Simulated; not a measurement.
# MgSr2H6, PBEsol: a self-consistent calculation at fixed positions

Program: an electronic-structure code (development build), plane waves with its own PAW datasets. The cell is a known structure type with other elements put in, at an estimated volume. It was generated, and needn't be a real material.

## Input

Lengths are in Å, energies in eV and positions fractional. Keys for the starting density, mixing and convergence are left out.

```yaml
crystal:
  lattice:
    - [0.0, 3.845975, 3.845975]
    - [3.845975, 0.0, 3.845975]
    - [3.845975, 3.845975, 0.0]
  atoms:
    - { symbol: Mg, position: [0.0, 0.0, 0.0] }
    - { symbol: Sr, position: [0.25, 0.25, 0.25] }
    - { symbol: Sr, position: [0.75, 0.75, 0.75] }
    - { symbol: H, position: [0.777, 0.223, 0.223] }
    - { symbol: H, position: [0.223, 0.777, 0.223] }
    - { symbol: H, position: [0.223, 0.777, 0.777] }
    - { symbol: H, position: [0.777, 0.223, 0.777] }
    - { symbol: H, position: [0.223, 0.223, 0.777] }
    - { symbol: H, position: [0.777, 0.777, 0.223] }
kpoints:
  mp_grid: { grid: [4, 4, 4], shift: [0.0, 0.0, 0.0] }
magnetization:
  spin_polarized: false
scf:
  occupations: { method: fermi_dirac }
  lower_state_search: "off"
hamiltonian:
  pseudopotentials: { kind: paw }
  xc: pbesol
basis:
  ecutwfc: 420
```

## Result

- Free energy: -8993.2529 eV per cell, -999.2503 eV per atom (its zero depends on the PAW datasets)
- Energy extrapolated to zero smearing: -8993.2528 eV per cell
- Valence electrons: 36
- k-points at the start of the run: 8
- Spin: not polarised

Electrons near each atom are the smooth valence density's integral over a sphere (radii in Å: Mg 1.40, Sr 1.40, H 0.66). The spheres may overlap, only waves up to 11 Å⁻¹ are summed, and the values aren't ionic charges.

| Atom | Electrons |
|---|---|
| Mg 1 | 9.93 |
| Sr 2 | 7.99 |
| Sr 3 | 7.99 |
| H 4 | 0.66 |
| H 5 | 0.66 |
| H 6 | 0.66 |
| H 7 | 0.66 |
| H 8 | 0.66 |
| H 9 | 0.66 |

Long-wave Fourier components of the smooth valence density, as the integral over the cell of the density times exp(-iG·r), in electrons:

| h k l | d, Å | Re | Im |
|---|---|---|---|
| 0 0 1 | 4.441 | 9.16 | 0.00 |
| 0 1 0 | 4.441 | 9.16 | 0.00 |
| 1 0 0 | 4.441 | 9.16 | 0.00 |
| 1 1 1 | 4.441 | 9.16 | 0.00 |
| 0 1 1 | 3.846 | -1.97 | 0.00 |
| 1 0 1 | 3.846 | -1.97 | 0.00 |
| 1 1 0 | 3.846 | -1.97 | 0.00 |
| 0 1 -1 | 2.720 | 13.7 | 0.00 |
| 1 0 -1 | 2.720 | 13.7 | 0.00 |
| 1 1 2 | 2.720 | 13.7 | 0.00 |
| 1 2 1 | 2.720 | 13.7 | 0.00 |
| 1 -1 0 | 2.720 | 13.7 | 0.00 |
| 2 1 1 | 2.720 | 13.7 | 0.00 |
| 0 1 2 | 2.319 | 6.05 | 0.00 |

This state isn't known to be the ground state.
